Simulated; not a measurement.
# Ge4Se8Sn, r2SCAN: a self-consistent calculation at fixed positions

Program: an electronic-structure code (development build), plane waves with its own PAW datasets. The cell is a crystal's, with a point defect. It was generated, and needn't be a real material.

## Input

Lengths are in Å, energies in eV and positions fractional. Keys for the starting density, mixing and convergence are left out.

```yaml
crystal:
  lattice:
    - [0.111369, 6.334267, 5.825791]
    - [4.997452, -3.147001, 2.984278]
    - [4.894686, 3.153936, -2.807346]
  atoms:
    - { symbol: Ge, position: [0.13463, 0.121446, 0.875663] }
    - { symbol: Ge, position: [0.626409, 0.611092, 0.377988] }
    - { symbol: Ge, position: [0.379746, 0.370338, 0.621016] }
    - { symbol: Ge, position: [0.856969, 0.871991, 0.164688] }
    - { symbol: Se, position: [0.118623, 0.008055, 0.226882] }
    - { symbol: Se, position: [0.614238, 0.520404, 0.738203] }
    - { symbol: Se, position: [0.390004, 0.486543, 0.285616] }
    - { symbol: Se, position: [0.900278, 0.996422, 0.768658] }
    - { symbol: Se, position: [0.15046, 0.47889, 0.767505] }
    - { symbol: Se, position: [0.651454, 0.970688, 0.264421] }
    - { symbol: Se, position: [0.353545, 0.011382, 0.757576] }
    - { symbol: Se, position: [0.839024, 0.521364, 0.23647] }
    - { symbol: Sn, position: [0.212347, 0.733151, 0.062661] }
kpoints:
  mp_grid: { grid: [2, 3, 3], shift: [0.0, 0.5, 0.0] }
magnetization:
  spin_polarized: false
scf:
  occupations: { method: fermi_dirac, width: 0.0734 }
  lower_state_search: "off"
hamiltonian:
  pseudopotentials: { kind: paw }
  xc: r2scan
basis:
  ecutwfc: 500
```

## Result

- Free energy: -67072.1403 eV per cell, -5159.3954 eV per atom (its zero depends on the PAW datasets)
- Energy extrapolated to zero smearing: -67072.1036 eV per cell
- Valence electrons: 198
- k-points at the start of the run: 10
- Spin: not polarised

Electrons near each atom are the smooth valence density's integral over a sphere (radii in Å: Ge 1.40, Se 1.40, Sn 1.40). The spheres may overlap, only waves up to 11 Å⁻¹ are summed, and the values aren't ionic charges.

| Atom | Electrons |
|---|---|
| Ge 1 | 13.58 |
| Ge 2 | 13.57 |
| Ge 3 | 13.41 |
| Ge 4 | 13.63 |
| Se 5 | 15.32 |
| Se 6 | 15.06 |
| Se 7 | 15.33 |
| Se 8 | 15.01 |
| Se 9 | 15.18 |
| Se 10 | 15.45 |
| Se 11 | 15.29 |
| Se 12 | 15.31 |
| Sn 13 | 12.46 |

Long-wave Fourier components of the smooth valence density, as its integral over the cell times exp(-iG·r), in electrons:

| h k l | d, Å | Re | Im |
|---|---|---|---|
| 1 0 0 | 8.573 | 0.41 | -11.8 |
| 0 1 0 | 6.541 | -1.66 | 13.2 |
| 0 0 1 | 6.376 | 10.0 | -5.95 |
| 1 0 1 | 5.327 | 64.1 | -13.5 |
| 1 -1 0 | 5.321 | 56.0 | -3.47 |
| 1 1 0 | 5.088 | 11.7 | 0.19 |
| 0 1 1 | 4.944 | 57.8 | 9.46 |
| 1 0 -1 | 4.929 | 0.17 | -12.0 |
| 1 1 1 | 4.335 | 10.3 | -4.20 |
| 2 0 0 | 4.287 | -20.8 | -6.04 |
| 0 1 -1 | 4.263 | -5.34 | 8.40 |
| 1 -1 -1 | 4.232 | -12.4 | -3.74 |
| 1 -1 1 | 3.952 | -13.8 | -2.01 |
| 2 0 1 | 3.699 | -11.6 | 2.25 |

This state isn't known to be the ground state.
